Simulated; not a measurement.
# F5BaYCs2, a composed functional: a self-consistent calculation at fixed positions

Program: an electronic-structure code (development build), plane waves with its own PAW datasets. The cell is a crystal's, with a point defect. It was generated, and needn't be a real material.

## Input

Lengths are in Å, energies in eV and positions fractional. Keys for the starting density, mixing and convergence are left out.

```yaml
crystal:
  lattice:
    - [-0.002032, 4.712499, 4.692723]
    - [4.706863, -0.001044, 4.691734]
    - [4.716911, 4.721559, -0.011092]
  atoms:
    - { symbol: F, position: [0.778623, 0.225351, 0.224107] }
    - { symbol: F, position: [0.227259, 0.770642, 0.229989] }
    - { symbol: F, position: [0.778121, 0.219865, 0.774488] }
    - { symbol: F, position: [0.223917, 0.229287, 0.774299] }
    - { symbol: F, position: [0.768697, 0.765344, 0.239924] }
    - { symbol: Ba, position: [0.484376, 0.51379, 0.505192] }
    - { symbol: "Y", position: [0.004867, 0.988818, 0.99428] }
    - { symbol: Cs, position: [0.256945, 0.24742, 0.247683] }
    - { symbol: Cs, position: [0.739799, 0.754277, 0.754814] }
kpoints:
  mp_grid: { grid: [4, 4, 4], shift: [0.5, 0.5, 0.0] }
magnetization:
  spin_polarized: false
scf:
  occupations: { method: fermi_dirac }
  lower_state_search: "off"
hamiltonian:
  pseudopotentials: { kind: paw }
  xc: { exchange: r2scan, correlation: pbe }
basis:
  ecutwfc: 500
```

## Result

- Free energy: -25257.3556 eV per cell, -2806.3728 eV per atom (its zero depends on the PAW datasets)
- Energy extrapolated to zero smearing: -25257.3524 eV per cell
- Valence electrons: 74
- k-points at the start of the run: 32
- Spin: not polarised

Electrons near each atom are the smooth valence density's integral over a sphere (radii in Å: F 0.96, Ba 1.40, Y 1.40, Cs 1.40). The spheres may overlap, only waves up to 11 Å⁻¹ are summed, and the values aren't ionic charges.

| Atom | Electrons |
|---|---|
| F 1 | 6.76 |
| F 2 | 6.78 |
| F 3 | 6.78 |
| F 4 | 6.77 |
| F 5 | 6.78 |
| Ba 6 | 7.39 |
| Y 7 | 9.02 |
| Cs 8 | 6.71 |
| Cs 9 | 6.71 |

Long-wave Fourier components of the smooth valence density, as its integral over the cell times exp(-iG·r), in electrons:

| h k l | d, Å | Re | Im |
|---|---|---|---|
| 0 0 1 | 5.450 | 6.10 | -5.75 |
| 1 0 0 | 5.436 | 5.99 | 5.24 |
| 0 1 0 | 5.434 | 6.34 | -4.94 |
| 1 1 1 | 5.432 | 6.25 | -5.46 |
| 1 0 1 | 4.718 | 10.1 | 0.40 |
| 0 1 1 | 4.713 | 21.8 | -1.88 |
| 1 1 0 | 4.698 | 9.96 | -0.17 |
| 1 1 2 | 3.337 | 11.7 | -1.71 |
| 0 1 -1 | 3.332 | 0.62 | -1.23 |
| 1 0 -1 | 3.331 | 11.7 | 1.36 |
| 1 -1 0 | 3.331 | 11.9 | 2.73 |
| 2 1 1 | 3.325 | 0.73 | 0.37 |
| 1 2 1 | 3.323 | 11.6 | -1.08 |
| 1 0 2 | 2.847 | -1.11 | -5.03 |

This state isn't known to be the ground state.
